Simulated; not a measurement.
# S2Eu2Cu2Se2, PBE: a self-consistent calculation at fixed positions

Program: an electronic-structure code (development build), plane waves with its own PAW datasets. The cell is a known structure type with other elements put in, at an estimated volume. It was generated, and needn't be a real material.

## Input

Lengths are in Å, energies in eV and positions fractional. Keys for the starting density, mixing and convergence are left out.

```yaml
crystal:
  lattice:
    - [4.217727, 0.0, 0.0]
    - [0.0, 4.217727, 0.0]
    - [0.0, 0.0, 9.164226]
  atoms:
    - { symbol: S, position: [0.25, 0.75, 0.5] }
    - { symbol: S, position: [0.75, 0.25, 0.5] }
    - { symbol: Eu, position: [0.25, 0.25, 0.1635] }
    - { symbol: Eu, position: [0.75, 0.75, 0.8365] }
    - { symbol: Cu, position: [0.25, 0.75, 0.0] }
    - { symbol: Cu, position: [0.75, 0.25, 0.0] }
    - { symbol: Se, position: [0.25, 0.25, 0.6698] }
    - { symbol: Se, position: [0.75, 0.75, 0.3302] }
kpoints:
  mp_grid: { grid: [4, 4, 2], shift: [0.5, 0.5, 0.0] }
magnetization:
  spin_polarized: false
scf:
  occupations: { method: fermi_dirac, width: 0.0923 }
  lower_state_search: "off"
hamiltonian:
  pseudopotentials: { kind: paw }
  xc: pbe
basis:
  ecutwfc: 420
```

## Result

- Free energy: -43508.9533 eV per cell, -5438.6192 eV per atom (its zero depends on the PAW datasets)
- Energy extrapolated to zero smearing: -43508.1756 eV per cell
- Valence electrons: 116
- k-points at the start of the run: 6
- Spin: not polarised

Electrons near each atom are the smooth valence density's integral over a sphere (radii in Å: S 1.32, Eu 1.40, Cu 1.40, Se 1.40). The spheres may overlap, only waves up to 11 Å⁻¹ are summed, and the values aren't ionic charges.

| Atom | Electrons |
|---|---|
| S 1 | 5.15 |
| S 2 | 5.15 |
| Eu 3 | 14.93 |
| Eu 4 | 14.93 |
| Cu 5 | 18.72 |
| Cu 6 | 18.72 |
| Se 7 | 14.90 |
| Se 8 | 14.90 |

Long-wave Fourier components of the smooth valence density, as its integral over the cell times exp(-iG·r), in electrons:

| h k l | d, Å | Re | Im |
|---|---|---|---|
| 0 0 1 | 9.164 | 27.4 | 0.00 |
| 0 0 2 | 4.582 | 15.9 | 0.00 |
| 0 1 1 | 3.831 | 1.97 | 0.00 |
| 0 1 -1 | 3.831 | -1.97 | 0.00 |
| 1 0 1 | 3.831 | 1.97 | 0.00 |
| 1 0 -1 | 3.831 | -1.97 | 0.00 |
| 0 1 2 | 3.103 | -36.2 | 0.00 |
| 0 1 -2 | 3.103 | 36.2 | 0.00 |
| 1 0 2 | 3.103 | -36.2 | 0.00 |
| 1 0 -2 | 3.103 | 36.2 | 0.00 |
| 0 0 3 | 3.055 | 26.3 | 0.00 |
| 1 1 0 | 2.982 | -6.58 | 0.00 |
| 1 -1 0 | 2.982 | 6.58 | 0.00 |
| 1 1 1 | 2.836 | 24.3 | 0.00 |

This state isn't known to be the ground state.
